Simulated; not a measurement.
# Na6Al2P4, PBE: a self-consistent calculation at fixed positions

Program: an electronic-structure code (development build), plane waves with its own PAW datasets. The cell is strained, with displaced atoms. It was generated, and needn't be a real material.

## Input

Lengths are in Å, energies in eV and positions fractional. Keys for the starting density, mixing and convergence are left out.

```yaml
crystal:
  lattice:
    - [0.036699, 0.017489, 6.144139]
    - [6.927463, -0.009678, 0.040903]
    - [3.435956, 6.575765, -3.032632]
  atoms:
    - { symbol: Na, position: [0.260428, 0.496826, 0.015121] }
    - { symbol: Na, position: [0.754129, 0.50369, 0.007742] }
    - { symbol: Al, position: [0.256489, 0.000996, 0.993604] }
    - { symbol: Al, position: [0.750919, 0.005421, 0.019323] }
    - { symbol: P, position: [0.085946, 0.103122, 0.196248] }
    - { symbol: P, position: [0.897209, 0.907293, 0.79747] }
    - { symbol: P, position: [0.400887, 0.288928, 0.815916] }
    - { symbol: P, position: [0.597981, 0.715037, 0.200398] }
    - { symbol: Na, position: [0.312516, 0.989085, 0.652489] }
    - { symbol: Na, position: [0.694538, 0.982525, 0.400393] }
    - { symbol: Na, position: [0.195662, 0.606079, 0.402695] }
    - { symbol: Na, position: [0.816124, 0.386116, 0.6024] }
kpoints:
  mp_grid: { grid: [3, 3, 3], shift: [0.5, 0.0, 0.0] }
magnetization:
  spin_polarized: false
scf:
  occupations: { method: fermi_dirac }
  lower_state_search: "off"
hamiltonian:
  pseudopotentials: { kind: paw }
  xc: pbe
basis:
  ecutwfc: 420
```

## Result

- Free energy: -13022.2712 eV per cell, -1085.1893 eV per atom (its zero depends on the PAW datasets)
- Energy extrapolated to zero smearing: -13022.2711 eV per cell
- Valence electrons: 80
- k-points at the start of the run: 14
- Spin: not polarised

Electrons near each atom are the smooth valence density's integral over a sphere (radii in Å: Na 1.40, Al 1.40, P 1.39). The spheres may overlap, only waves up to 11 Å⁻¹ are summed, and the values aren't ionic charges.

| Atom | Electrons |
|---|---|
| Na 1 | 8.32 |
| Na 2 | 8.32 |
| Al 3 | 2.29 |
| Al 4 | 2.31 |
| P 5 | 4.52 |
| P 6 | 4.47 |
| P 7 | 4.61 |
| P 8 | 4.60 |
| Na 9 | 8.26 |
| Na 10 | 8.28 |
| Na 11 | 8.23 |
| Na 12 | 8.25 |

Long-wave Fourier components of the smooth valence density, as the integral over the cell of the density times exp(-iG·r), in electrons:

| h k l | d, Å | Re | Im |
|---|---|---|---|
| 0 0 1 | 6.589 | 1.66 | 0.69 |
| 0 1 0 | 6.139 | -3.66 | 0.88 |
| 0 1 1 | 6.124 | -2.77 | 1.54 |
| 1 0 0 | 5.581 | -0.11 | 0.26 |
| 1 0 -1 | 5.556 | -3.14 | -1.19 |
| 1 1 0 | 4.624 | -1.31 | -0.38 |
| 1 -1 -1 | 4.569 | -0.48 | -0.69 |
| 1 1 1 | 3.789 | 8.08 | -1.37 |
| 1 1 -1 | 3.781 | -7.87 | -1.16 |
| 1 -1 0 | 3.766 | -7.15 | 1.84 |
| 1 -1 -2 | 3.744 | 5.33 | 2.01 |
| 0 1 -1 | 3.715 | -20.2 | -3.86 |
| 0 1 2 | 3.705 | -26.2 | 1.55 |
| 1 0 1 | 3.583 | 0.28 | -1.90 |

This state isn't known to be the ground state.
